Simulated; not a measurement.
# SrI2O6, HSE06: a self-consistent calculation at fixed positions

Program: an electronic-structure code (development build), plane waves with its own PAW datasets. The cell is a known structure type with other elements put in, then strained and with its atoms displaced. It was generated, and needn't be a real material.

## Input

Lengths are in Å, energies in eV and positions fractional. Keys for the starting density, mixing and convergence are left out.

```yaml
crystal:
  lattice:
    - [3.01922, 4.995861, -0.034744]
    - [-2.909655, 4.932603, -0.064041]
    - [0.028237, -0.054969, 5.888202]
  atoms:
    - { symbol: Sr, position: [0.951449, 0.044929, 0.988154] }
    - { symbol: I, position: [0.345359, 0.348045, 0.490421] }
    - { symbol: I, position: [0.739994, 0.660779, 0.471941] }
    - { symbol: O, position: [0.607108, 0.32153, 0.276472] }
    - { symbol: O, position: [0.037991, 0.619679, 0.273612] }
    - { symbol: O, position: [0.406735, 0.019886, 0.306306] }
    - { symbol: O, position: [0.978421, 0.337931, 0.720339] }
    - { symbol: O, position: [0.364261, 0.626607, 0.767904] }
    - { symbol: O, position: [0.615112, 0.025883, 0.685058] }
kpoints:
  mp_grid: { grid: [2, 3, 2], shift: [0, 0, 0] }
magnetization:
  spin_polarized: false
scf:
  occupations: { method: fermi_dirac }
hamiltonian:
  pseudopotentials: { kind: paw }
  xc: hse06
total_charge: -2
basis:
  ecutwfc: 420
```

## Result

The hybrid ran on the mesh above. Its free energy and density were then corrected to a 4×4×3 mesh, by adding the change that a PBE run showed between the two meshes.

- Free energy: -21959.4128 eV per cell, -2439.9348 eV per atom (its zero depends on the PAW datasets)
- Valence electrons: 82
- k-points at the start of the run: 8
- Spin: not polarised

Electrons near each atom are the smooth valence density's integral over a sphere (radii in Å: Sr 1.40, I 1.40, O 0.95). The spheres may overlap, only waves up to 11 Å⁻¹ are summed, and the values aren't ionic charges.

| Atom | Electrons |
|---|---|
| Sr 1 | 8.02 |
| I 2 | 15.29 |
| I 3 | 15.11 |
| O 4 | 5.73 |
| O 5 | 5.70 |
| O 6 | 5.68 |
| O 7 | 5.60 |
| O 8 | 5.53 |
| O 9 | 5.66 |

Long-wave Fourier components of the smooth valence density, as its integral over the cell times exp(-iG·r), in electrons:

| h k l | d, Å | Re | Im |
|---|---|---|---|
| 0 0 1 | 5.887 | -27.0 | -2.55 |
| 1 0 0 | 5.139 | -7.63 | 3.87 |
| 0 1 0 | 5.041 | -10.5 | -5.02 |
| 1 1 0 | 4.963 | -11.6 | 8.82 |
| 1 0 -1 | 3.874 | 13.6 | -3.79 |
| 1 0 1 | 3.869 | 15.2 | 0.75 |
| 0 1 -1 | 3.864 | 14.8 | -1.39 |
| 1 1 -1 | 3.831 | 18.4 | -9.75 |
| 0 1 1 | 3.795 | 16.6 | 1.42 |
| 1 1 1 | 3.759 | 26.9 | 0.10 |
| 1 -1 0 | 2.964 | 6.93 | -1.21 |
| 0 0 2 | 2.944 | -0.35 | 6.89 |
| 2 1 0 | 2.916 | 12.0 | -11.4 |
| 1 2 0 | 2.862 | 9.57 | -6.95 |

This state isn't known to be the ground state.
